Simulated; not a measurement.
# VF3K, PBE +U: a self-consistent calculation at fixed positions

Program: an electronic-structure code (development build), plane waves with its own PAW datasets. The cell is a known structure type with other elements put in, at an estimated volume. It was generated, and needn't be a real material.

## Input

Lengths are in Å, energies in eV and positions fractional. Keys for the starting density, mixing and convergence are left out.

```yaml
crystal:
  lattice:
    - [4.22467584, 0.0, 0.0]
    - [0.0, 4.22467584, 0.0]
    - [0.0, 0.0, 4.22467584]
  atoms:
    - { symbol: V, position: [0.0, 0.0, 0.0], spin: 2.0 }
    - { symbol: F, position: [0.5, 0.0, 0.0] }
    - { symbol: F, position: [0.0, 0.5, 0.0] }
    - { symbol: F, position: [0.0, 0.0, 0.5] }
    - { symbol: K, position: [0.5, 0.5, 0.5] }
kpoints:
  mp_grid: { grid: [4, 4, 4], shift: [0.5, 0.5, 0.5] }
magnetization:
  spin_polarized: true
scf:
  occupations: { method: fermi_dirac }
hamiltonian:
  pseudopotentials: { kind: paw }
  xc: pbe
  hubbard:
    sites: [{ species: V, l: d, u_eff: 5.21 }]
    projectors: all-electron-ortho-atomic
basis:
  ecutwfc: 420
```

## Result

- Free energy: -6878.8724 eV per cell, -1375.7745 eV per atom (its zero depends on the PAW datasets)
- Energy extrapolated to zero smearing: -6878.8724 eV per cell
- Valence electrons: 43
- k-points at the start of the run: 4
- Spin: collinear
- Total spin moment of the cell: about 3.0 μB

Electrons near each atom are the smooth valence density's integral over a sphere (radii in Å: V 1.40, F 0.96, K 1.40). The spheres may overlap, only waves up to 11 Å⁻¹ are summed, and the values aren't ionic charges. The spin moments are the program's own, from other spheres that don't overlap.

| Atom | Electrons | Spin moment, μB |
|---|---|---|
| V 1 | 12.08 | 2.30 |
| F 2 | 6.73 | 0.02 |
| F 3 | 6.73 | 0.02 |
| F 4 | 6.73 | 0.02 |
| K 5 | 7.80 | 0.00 |

Eigenvalues of the Hubbard occupation matrices (spin up; spin down):

- V 1 3d: 0.09 0.09 1.00 1.00 1.00; 0.03 0.03 0.03 0.08 0.08

Long-wave Fourier components of the smooth valence density, as its integral over the cell times exp(-iG·r), in electrons:

| h k l | d, Å | Re | Im |
|---|---|---|---|
| 0 0 1 | 4.225 | 9.87 | 0.00 |
| 0 1 0 | 4.225 | 9.87 | 0.00 |
| 1 0 0 | 4.225 | 9.87 | 0.00 |
| 0 1 1 | 2.987 | 7.83 | 0.00 |
| 0 1 -1 | 2.987 | 7.83 | 0.00 |
| 1 0 1 | 2.987 | 7.83 | 0.00 |
| 1 0 -1 | 2.987 | 7.83 | 0.00 |
| 1 1 0 | 2.987 | 7.83 | 0.00 |
| 1 -1 0 | 2.987 | 7.83 | 0.00 |
| 1 1 1 | 2.439 | -11.4 | 0.00 |
| 1 1 -1 | 2.439 | -11.4 | 0.00 |
| 1 -1 1 | 2.439 | -11.4 | 0.00 |
| 1 -1 -1 | 2.439 | -11.4 | 0.00 |
| 0 0 2 | 2.112 | 22.1 | 0.00 |

This state isn't known to be the ground state.
